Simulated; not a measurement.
# Hg4Br4S3Cu4, r2SCAN: a self-consistent calculation at fixed positions

Program: an electronic-structure code (development build), plane waves with its own PAW datasets. The cell is a crystal's, with a point defect. It was generated, and needn't be a real material.

## Input

Lengths are in Å, energies in eV and positions fractional. Keys for the starting density, mixing and convergence are left out.

```yaml
crystal:
  lattice:
    - [10.130435, -0.00206, -0.007771]
    - [-0.00189, 9.269945, -0.005242]
    - [-0.003213, -0.002362, 4.177067]
  atoms:
    - { symbol: Hg, position: [0.242846, 0.227403, 0.503606] }
    - { symbol: Hg, position: [0.754519, 0.771886, 0.510587] }
    - { symbol: Br, position: [0.237223, 0.985303, 0.010655] }
    - { symbol: Br, position: [0.748063, 0.027777, 0.963726] }
    - { symbol: Hg, position: [0.494932, 0.496347, 0.466117] }
    - { symbol: Hg, position: [0.006822, 0.487367, 0.503861] }
    - { symbol: S, position: [0.481369, 0.241464, 0.480284] }
    - { symbol: S, position: [0.510293, 0.757186, 0.530191] }
    - { symbol: S, position: [0.993025, 0.753904, 0.475639] }
    - { symbol: Br, position: [0.244661, 0.516562, 0.980244] }
    - { symbol: Br, position: [0.773241, 0.462015, 0.980959] }
    - { symbol: Cu, position: [0.564634, 0.196884, 0.993071] }
    - { symbol: Cu, position: [0.41609, 0.779973, 0.005113] }
    - { symbol: Cu, position: [0.080923, 0.790978, 0.007112] }
    - { symbol: Cu, position: [0.933826, 0.210204, 0.027524] }
kpoints:
  mp_grid: { grid: [2, 2, 4], shift: [0.5, 0.0, 0.5] }
magnetization:
  spin_polarized: false
scf:
  occupations: { method: fermi_dirac }
  lower_state_search: "off"
hamiltonian:
  pseudopotentials: { kind: paw }
  xc: r2scan
basis:
  ecutwfc: 500
```

## Result

- Free energy: -95727.6810 eV per cell, -6381.8454 eV per atom (its zero depends on the PAW datasets)
- Energy extrapolated to zero smearing: -95727.6760 eV per cell
- Valence electrons: 202
- k-points at the start of the run: 8
- Spin: not polarised

Electrons near each atom are the smooth valence density's integral over a sphere (radii in Å: Hg 1.40, Br 1.40, S 1.32, Cu 1.40). The spheres may overlap, only waves up to 11 Å⁻¹ are summed, and the values aren't ionic charges.

| Atom | Electrons |
|---|---|
| Hg 1 | 18.50 |
| Hg 2 | 18.55 |
| Br 3 | 6.12 |
| Br 4 | 6.11 |
| Hg 5 | 18.58 |
| Hg 6 | 18.45 |
| S 7 | 5.47 |
| S 8 | 5.41 |
| S 9 | 5.44 |
| Br 10 | 6.06 |
| Br 11 | 6.04 |
| Cu 12 | 18.48 |
| Cu 13 | 18.39 |
| Cu 14 | 18.52 |
| Cu 15 | 17.94 |

Long-wave Fourier components of the smooth valence density, as its integral over the cell times exp(-iG·r), in electrons:

| h k l | d, Å | Re | Im |
|---|---|---|---|
| 1 0 0 | 10.130 | -2.39 | -5.07 |
| 0 1 0 | 9.270 | -13.0 | 2.83 |
| 1 -1 0 | 6.840 | 1.26 | -1.66 |
| 1 1 0 | 6.838 | -3.42 | 4.85 |
| 2 0 0 | 5.065 | 33.5 | 0.63 |
| 0 2 0 | 4.635 | -51.2 | -0.17 |
| 2 -1 0 | 4.446 | -24.3 | -1.83 |
| 2 1 0 | 4.444 | -26.2 | -4.93 |
| 1 -2 0 | 4.215 | -2.04 | -4.37 |
| 1 2 0 | 4.214 | 8.17 | 8.26 |
| 0 0 1 | 4.177 | 9.86 | -3.43 |
| 1 0 -1 | 3.864 | 4.62 | -1.50 |
| 1 0 1 | 3.860 | 1.14 | -2.65 |
| 0 1 -1 | 3.810 | 42.3 | -3.73 |

This state isn't known to be the ground state.
